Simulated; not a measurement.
# S8Cu4Sm4, a composed functional: a self-consistent calculation at fixed positions

Program: an electronic-structure code (development build), plane waves with its own PAW datasets. The cell is a known structure type with other elements put in, at an estimated volume. It was generated, and needn't be a real material.

## Input

Lengths are in Å, energies in eV and positions fractional. Keys for the starting density, mixing and convergence are left out.

```yaml
crystal:
  lattice:
    - [6.35583, 0.0, 0.0]
    - [0.0, 7.039519, 0.0]
    - [-0.835302, 0.0, 6.691896]
  atoms:
    - { symbol: S, position: [0.0984, 0.38962, 0.2814] }
    - { symbol: S, position: [0.9016, 0.88962, 0.2186] }
    - { symbol: S, position: [0.9016, 0.61038, 0.7186] }
    - { symbol: S, position: [0.0984, 0.11038, 0.7814] }
    - { symbol: Cu, position: [0.0755, 0.6604, 0.0504] }
    - { symbol: Cu, position: [0.9245, 0.1604, 0.4496] }
    - { symbol: Cu, position: [0.9245, 0.3396, 0.9496] }
    - { symbol: Cu, position: [0.0755, 0.8396, 0.5504] }
    - { symbol: Sm, position: [0.30583, 0.04681, 0.19861] }
    - { symbol: Sm, position: [0.69417, 0.54681, 0.30139] }
    - { symbol: Sm, position: [0.69417, 0.95319, 0.80139] }
    - { symbol: Sm, position: [0.30583, 0.45319, 0.69861] }
    - { symbol: S, position: [0.5768, 0.27476, 0.9992] }
    - { symbol: S, position: [0.4232, 0.77476, 0.5008] }
    - { symbol: S, position: [0.4232, 0.72524, 0.0008] }
    - { symbol: S, position: [0.5768, 0.22524, 0.4992] }
kpoints:
  mp_grid: { grid: [3, 3, 3], shift: [0.5, 0.0, 0.0] }
magnetization:
  spin_polarized: false
scf:
  occupations: { method: cold, width: 0.0784 }
  lower_state_search: "off"
hamiltonian:
  pseudopotentials: { kind: paw }
  xc: { exchange: { b88: 0.76, rpbe: 0.24 }, correlation: pbesol }
basis:
  ecutwfc: 420
```

## Result

- Free energy: -66942.0946 eV per cell, -4183.8809 eV per atom (its zero depends on the PAW datasets)
- Energy extrapolated to zero smearing: -66942.1150 eV per cell
- Valence electrons: 188
- k-points at the start of the run: 10
- Spin: not polarised

Electrons near each atom are the smooth valence density's integral over a sphere (radii in Å: S 1.32, Cu 1.40, Sm 1.40). The spheres may overlap, only waves up to 11 Å⁻¹ are summed, and the values aren't ionic charges.

| Atom | Electrons |
|---|---|
| S 1 | 5.47 |
| S 2 | 5.47 |
| S 3 | 5.47 |
| S 4 | 5.47 |
| Cu 5 | 18.72 |
| Cu 6 | 18.72 |
| Cu 7 | 18.72 |
| Cu 8 | 18.72 |
| Sm 9 | 13.72 |
| Sm 10 | 13.72 |
| Sm 11 | 13.72 |
| Sm 12 | 13.72 |
| S 13 | 5.47 |
| S 14 | 5.47 |
| S 15 | 5.47 |
| S 16 | 5.47 |

Long-wave Fourier components of the smooth valence density, as its integral over the cell times exp(-iG·r), in electrons:

| h k l | d, Å | Re | Im |
|---|---|---|---|
| 1 0 0 | 6.307 | 42.9 | 0.00 |
| 0 1 1 | 4.850 | -19.7 | 0.00 |
| 0 1 -1 | 4.850 | -19.7 | 0.00 |
| 1 1 0 | 4.697 | 14.7 | 0.00 |
| 1 -1 0 | 4.697 | -14.7 | 0.00 |
| 1 1 -1 | 4.023 | -4.07 | 0.00 |
| 1 -1 -1 | 4.023 | -4.07 | 0.00 |
| 1 1 1 | 3.688 | -53.2 | 0.00 |
| 1 -1 1 | 3.688 | -53.2 | 0.00 |
| 0 2 0 | 3.520 | -4.13 | 0.00 |
| 0 0 2 | 3.346 | 19.6 | 0.00 |
| 2 0 0 | 3.153 | 17.4 | 0.00 |
| 1 0 -2 | 3.120 | 67.4 | 0.00 |
| 0 2 1 | 3.115 | -24.6 | 0.00 |

This state isn't known to be the ground state.
